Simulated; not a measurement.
# Cd4P6Cl2, a composed functional: a self-consistent calculation at fixed positions

Program: an electronic-structure code (development build), plane waves with its own PAW datasets. The cell is strained, with displaced atoms. It was generated, and needn't be a real material.

## Input

Lengths are in Å, energies in eV and positions fractional. Keys for the starting density, mixing and convergence are left out.

```yaml
crystal:
  lattice:
    - [4.117589, 4.534191, -0.055223]
    - [4.1073, -4.525065, 0.187803]
    - [1.337482, 0.202345, -7.64101]
  atoms:
    - { symbol: Cd, position: [0.137728, 0.83506, 0.960587] }
    - { symbol: Cd, position: [0.87781, 0.118344, 0.512041] }
    - { symbol: Cd, position: [0.640411, 0.33268, 0.88764] }
    - { symbol: Cd, position: [0.328744, 0.61611, 0.446021] }
    - { symbol: P, position: [0.16354, 0.024536, 0.718603] }
    - { symbol: P, position: [0.139713, 0.208346, 0.157983] }
    - { symbol: P, position: [0.989309, 0.414446, 0.987378] }
    - { symbol: P, position: [0.522329, 0.046618, 0.451487] }
    - { symbol: P, position: [0.387216, 0.28483, 0.214578] }
    - { symbol: P, position: [0.305565, 0.425239, 0.787157] }
    - { symbol: Cl, position: [0.572527, 0.960097, 0.032564] }
    - { symbol: Cl, position: [0.874116, 0.594252, 0.514076] }
kpoints:
  mp_grid: { grid: [3, 3, 3], shift: [0.5, 0.5, 0.0] }
magnetization:
  spin_polarized: false
scf:
  occupations: { method: cold, width: 0.0298 }
  lower_state_search: "off"
hamiltonian:
  pseudopotentials: { kind: paw }
  xc: { exchange: { pbe: 0.81, slater: 0.19 }, correlation: pbe }
basis:
  ecutwfc: 420
```

## Result

- Free energy: -39489.1469 eV per cell, -3290.7622 eV per atom (its zero depends on the PAW datasets)
- Energy extrapolated to zero smearing: -39489.1469 eV per cell
- Valence electrons: 124
- k-points at the start of the run: 14
- Spin: not polarised

Electrons near each atom are the smooth valence density's integral over a sphere (radii in Å: Cd 1.40, P 1.39, Cl 1.28). The spheres may overlap, only waves up to 11 Å⁻¹ are summed, and the values aren't ionic charges.

| Atom | Electrons |
|---|---|
| Cd 1 | 18.96 |
| Cd 2 | 18.78 |
| Cd 3 | 18.92 |
| Cd 4 | 18.56 |
| P 5 | 4.59 |
| P 6 | 5.48 |
| P 7 | 4.75 |
| P 8 | 4.29 |
| P 9 | 5.23 |
| P 10 | 4.45 |
| Cl 11 | 6.22 |
| Cl 12 | 6.13 |

Long-wave Fourier components of the smooth valence density, as its integral over the cell times exp(-iG·r), in electrons:

| h k l | d, Å | Re | Im |
|---|---|---|---|
| 0 0 1 | 7.653 | -0.44 | 10.7 |
| 0 1 0 | 6.065 | 1.82 | -8.44 |
| 1 0 0 | 6.026 | 3.64 | -7.90 |
| 1 0 1 | 5.127 | -13.5 | -0.83 |
| 0 1 1 | 4.954 | 10.6 | -2.11 |
| 0 1 -1 | 4.576 | -2.25 | -0.95 |
| 1 -1 0 | 4.525 | -15.0 | -0.16 |
| 1 0 -1 | 4.420 | 4.83 | -6.67 |
| 1 1 0 | 4.062 | 45.0 | 11.1 |
| 1 -1 1 | 3.989 | 10.3 | -47.9 |
| 1 1 1 | 3.846 | -3.55 | 13.1 |
| 0 0 2 | 3.827 | 48.3 | 25.6 |
| 1 -1 -1 | 3.808 | -24.0 | -41.4 |
| 1 0 2 | 3.478 | 14.9 | -9.08 |

This state isn't known to be the ground state.
